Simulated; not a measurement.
# Ge4Au2Al4, a composed functional: a self-consistent calculation at fixed positions

Program: an electronic-structure code (development build), plane waves with its own PAW datasets. The cell is a known structure type with other elements put in, then strained and with its atoms displaced. It was generated, and needn't be a real material.

## Input

Lengths are in Å, energies in eV and positions fractional. Keys for the starting density, mixing and convergence are left out.

```yaml
crystal:
  lattice:
    - [5.190536, 0.013831, 0.004289]
    - [0.01103, 4.135218, -0.03006]
    - [0.005839, -0.051314, 7.014364]
  atoms:
    - { symbol: Ge, position: [0.212202, 0.464662, 0.783771] }
    - { symbol: Ge, position: [0.766119, 0.531287, 0.209033] }
    - { symbol: Au, position: [0.044235, 0.921579, 0.992853] }
    - { symbol: Au, position: [0.458618, 0.951086, 0.02373] }
    - { symbol: Al, position: [0.280257, 0.525363, 0.153636] }
    - { symbol: Al, position: [0.74285, 0.496659, 0.849188] }
    - { symbol: Al, position: [0.99053, 0.488082, 0.536562] }
    - { symbol: Al, position: [0.558192, 0.469979, 0.534934] }
    - { symbol: Ge, position: [0.276299, 0.984805, 0.339731] }
    - { symbol: Ge, position: [0.726562, 0.954922, 0.655189] }
kpoints:
  mp_grid: { grid: [4, 4, 3], shift: [0.0, 0.5, 0.0] }
magnetization:
  spin_polarized: false
scf:
  occupations: { method: gaussian, width: 0.1349 }
  lower_state_search: "off"
hamiltonian:
  pseudopotentials: { kind: paw }
  xc: { exchange: { b88: 0.36, slater: 0.64 }, correlation: vwn5 }
basis:
  ecutwfc: 420
```

## Result

- Free energy: -45176.9524 eV per cell, -4517.6952 eV per atom (its zero depends on the PAW datasets)
- Energy extrapolated to zero smearing: -45176.9311 eV per cell
- Valence electrons: 106
- k-points at the start of the run: 24
- Spin: not polarised

Electrons near each atom are the smooth valence density's integral over a sphere (radii in Å: Ge 1.40, Au 1.40, Al 1.40). The spheres may overlap, only waves up to 11 Å⁻¹ are summed, and the values aren't ionic charges.

| Atom | Electrons |
|---|---|
| Ge 1 | 13.51 |
| Ge 2 | 13.22 |
| Au 3 | 18.68 |
| Au 4 | 18.73 |
| Al 5 | 3.14 |
| Al 6 | 2.78 |
| Al 7 | 2.85 |
| Al 8 | 2.77 |
| Ge 9 | 13.30 |
| Ge 10 | 13.40 |

Long-wave Fourier components of the smooth valence density, as its integral over the cell times exp(-iG·r), in electrons:

| h k l | d, Å | Re | Im |
|---|---|---|---|
| 0 0 1 | 7.014 | 24.3 | -0.85 |
| 1 0 0 | 5.191 | -0.05 | -7.31 |
| 1 0 1 | 4.176 | 2.90 | -3.44 |
| 1 0 -1 | 4.169 | 2.30 | -12.7 |
| 0 1 0 | 4.135 | 21.5 | 15.1 |
| 0 1 -1 | 3.585 | 5.70 | 10.9 |
| 0 1 1 | 3.539 | 12.0 | 6.04 |
| 0 0 2 | 3.507 | -0.53 | -4.76 |
| 1 1 0 | 3.243 | -10.4 | -5.92 |
| 1 -1 0 | 3.226 | -4.07 | -8.22 |
| 1 1 -1 | 2.955 | 35.7 | -1.33 |
| 1 -1 1 | 2.945 | -35.3 | -3.74 |
| 1 1 1 | 2.932 | -29.9 | -6.27 |
| 1 -1 -1 | 2.917 | 30.6 | -12.1 |

This state isn't known to be the ground state.
